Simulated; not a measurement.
# Pt3S4Cs2, PBE: a self-consistent calculation at fixed positions

Program: an electronic-structure code (development build), plane waves with its own PAW datasets. The cell matches entry 1537353 of the Crystallography Open Database, at 0.984 times its volume per atom.

## Input

Lengths are in Å, energies in eV and positions fractional. Keys for the starting density, mixing and convergence are left out.

```yaml
crystal:
  lattice:
    - [-5.401395, 0.0, 3.178169]
    - [5.401395, 0.0, 3.178169]
    - [0.0, 6.764178, 3.178169]
  atoms:
    - { symbol: Pt, position: [0.0, 0.0, 0.0] }
    - { symbol: S, position: [0.719, 0.049, 0.232] }
    - { symbol: S, position: [0.281, 0.951, 0.768] }
    - { symbol: S, position: [0.951, 0.281, 0.768] }
    - { symbol: S, position: [0.049, 0.719, 0.232] }
    - { symbol: Pt, position: [0.0, 0.5, 0.0] }
    - { symbol: Pt, position: [0.5, 0.0, 0.0] }
    - { symbol: Cs, position: [0.658, 0.658, 0.684] }
    - { symbol: Cs, position: [0.342, 0.342, 0.316] }
kpoints:
  mp_grid: { grid: [4, 4, 3], shift: [0.0, 0.0, 0.5] }
magnetization:
  spin_polarized: false
scf:
  occupations: { method: fermi_dirac }
  lower_state_search: "off"
hamiltonian:
  pseudopotentials: { kind: paw }
  xc: pbe
basis:
  ecutwfc: 420
```

## Result

- Free energy: -52525.3258 eV per cell, -5836.1473 eV per atom (its zero depends on the PAW datasets)
- Energy extrapolated to zero smearing: -52525.3247 eV per cell
- Valence electrons: 96
- k-points at the start of the run: 17
- Spin: not polarised

Electrons near each atom are the smooth valence density's integral over a sphere (radii in Å: Pt 1.40, S 1.32, Cs 1.40). The spheres may overlap, only waves up to 11 Å⁻¹ are summed, and the values aren't ionic charges.

| Atom | Electrons |
|---|---|
| Pt 1 | 17.15 |
| S 2 | 5.44 |
| S 3 | 5.44 |
| S 4 | 5.44 |
| S 5 | 5.44 |
| Pt 6 | 17.06 |
| Pt 7 | 17.06 |
| Cs 8 | 6.70 |
| Cs 9 | 6.70 |

Long-wave Fourier components of the smooth valence density, as its integral over the cell times exp(-iG·r), in electrons:

| h k l | d, Å | Re | Im |
|---|---|---|---|
| 0 0 1 | 6.764 | 45.2 | 0.00 |
| 1 -1 0 | 5.401 | -12.0 | 0.00 |
| 0 1 0 | 5.078 | 15.3 | 0.00 |
| 0 1 1 | 5.078 | 15.3 | 0.00 |
| 1 0 0 | 5.078 | 15.3 | 0.00 |
| 1 0 1 | 5.078 | 15.3 | 0.00 |
| 1 -1 1 | 4.221 | -18.5 | 0.00 |
| 1 -1 -1 | 4.221 | -18.5 | 0.00 |
| 0 1 2 | 3.482 | 16.0 | 0.00 |
| 0 1 -1 | 3.482 | 16.0 | 0.00 |
| 1 0 2 | 3.482 | 16.0 | 0.00 |
| 1 0 -1 | 3.482 | 16.0 | 0.00 |
| 0 0 2 | 3.382 | 18.9 | 0.00 |
| 1 1 1 | 3.178 | 6.50 | 0.00 |

This state isn't known to be the ground state.
